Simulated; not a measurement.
# In2V2O8, a composed functional: a self-consistent calculation at fixed positions

Program: an electronic-structure code (development build), plane waves with its own PAW datasets. The cell matches entry 4336635 of the Crystallography Open Database, at 1.026 times its volume per atom.

## Input

Lengths are in Å, energies in eV and positions fractional. Keys for the starting density, mixing and convergence are left out.

```yaml
crystal:
  lattice:
    - [2.894077, 4.283113, 0.0]
    - [2.894077, -4.283113, 0.0]
    - [0.0, 0.0, -6.639532]
  atoms:
    - { symbol: In, position: [0.0, 0.0, 0.0] }
    - { symbol: In, position: [0.0, 0.0, 0.5] }
    - { symbol: V, position: [0.3617, 0.6383, 0.75] }
    - { symbol: V, position: [0.6383, 0.3617, 0.25] }
    - { symbol: O, position: [0.7399, 0.7737, 0.75] }
    - { symbol: O, position: [0.2601, 0.2263, 0.25] }
    - { symbol: O, position: [0.7737, 0.7399, 0.25] }
    - { symbol: O, position: [0.2263, 0.2601, 0.75] }
    - { symbol: O, position: [0.7492, 0.2508, 0.0427] }
    - { symbol: O, position: [0.2508, 0.7492, 0.5427] }
    - { symbol: O, position: [0.2508, 0.7492, 0.9573] }
    - { symbol: O, position: [0.7492, 0.2508, 0.4573] }
kpoints:
  mp_grid: { grid: [4, 4, 3], shift: [0.5, 0.5, 0.5] }
magnetization:
  spin_polarized: false
scf:
  occupations: { method: cold, width: 0.0197 }
  lower_state_search: "off"
hamiltonian:
  pseudopotentials: { kind: paw }
  xc: { exchange: pbe, correlation: lda }
basis:
  ecutwfc: 420
```

## Result

- Free energy: -21788.5665 eV per cell, -1815.7139 eV per atom (its zero depends on the PAW datasets)
- Energy extrapolated to zero smearing: -21788.5665 eV per cell
- Valence electrons: 100
- k-points at the start of the run: 12
- Spin: not polarised

Electrons near each atom are the smooth valence density's integral over a sphere (radii in Å: In 1.40, V 1.40, O 0.95). The spheres may overlap, only waves up to 11 Å⁻¹ are summed, and the values aren't ionic charges.

| Atom | Electrons |
|---|---|
| In 1 | 11.52 |
| In 2 | 11.52 |
| V 3 | 14.44 |
| V 4 | 14.44 |
| O 5 | 5.74 |
| O 6 | 5.74 |
| O 7 | 5.74 |
| O 8 | 5.74 |
| O 9 | 5.74 |
| O 10 | 5.74 |
| O 11 | 5.74 |
| O 12 | 5.74 |

Long-wave Fourier components of the smooth valence density, as its integral over the cell times exp(-iG·r), in electrons:

| h k l | d, Å | Re | Im |
|---|---|---|---|
| 0 1 0 | 4.796 | 7.32 | 0.00 |
| 1 0 0 | 4.796 | 7.32 | 0.00 |
| 1 -1 0 | 4.283 | 15.0 | 0.00 |
| 0 1 1 | 3.888 | -19.8 | 0.00 |
| 0 1 -1 | 3.888 | 19.8 | 0.00 |
| 1 0 1 | 3.888 | 19.8 | 0.00 |
| 1 0 -1 | 3.888 | -19.8 | 0.00 |
| 1 -1 1 | 3.599 | -22.1 | 0.00 |
| 1 -1 -1 | 3.599 | 22.1 | 0.00 |
| 0 0 2 | 3.320 | -4.17 | 0.00 |
| 1 1 0 | 2.894 | 30.4 | 0.00 |
| 0 1 2 | 2.730 | 23.0 | 0.00 |
| 0 1 -2 | 2.730 | 23.0 | 0.00 |
| 1 0 2 | 2.730 | 23.0 | 0.00 |

This state isn't known to be the ground state.
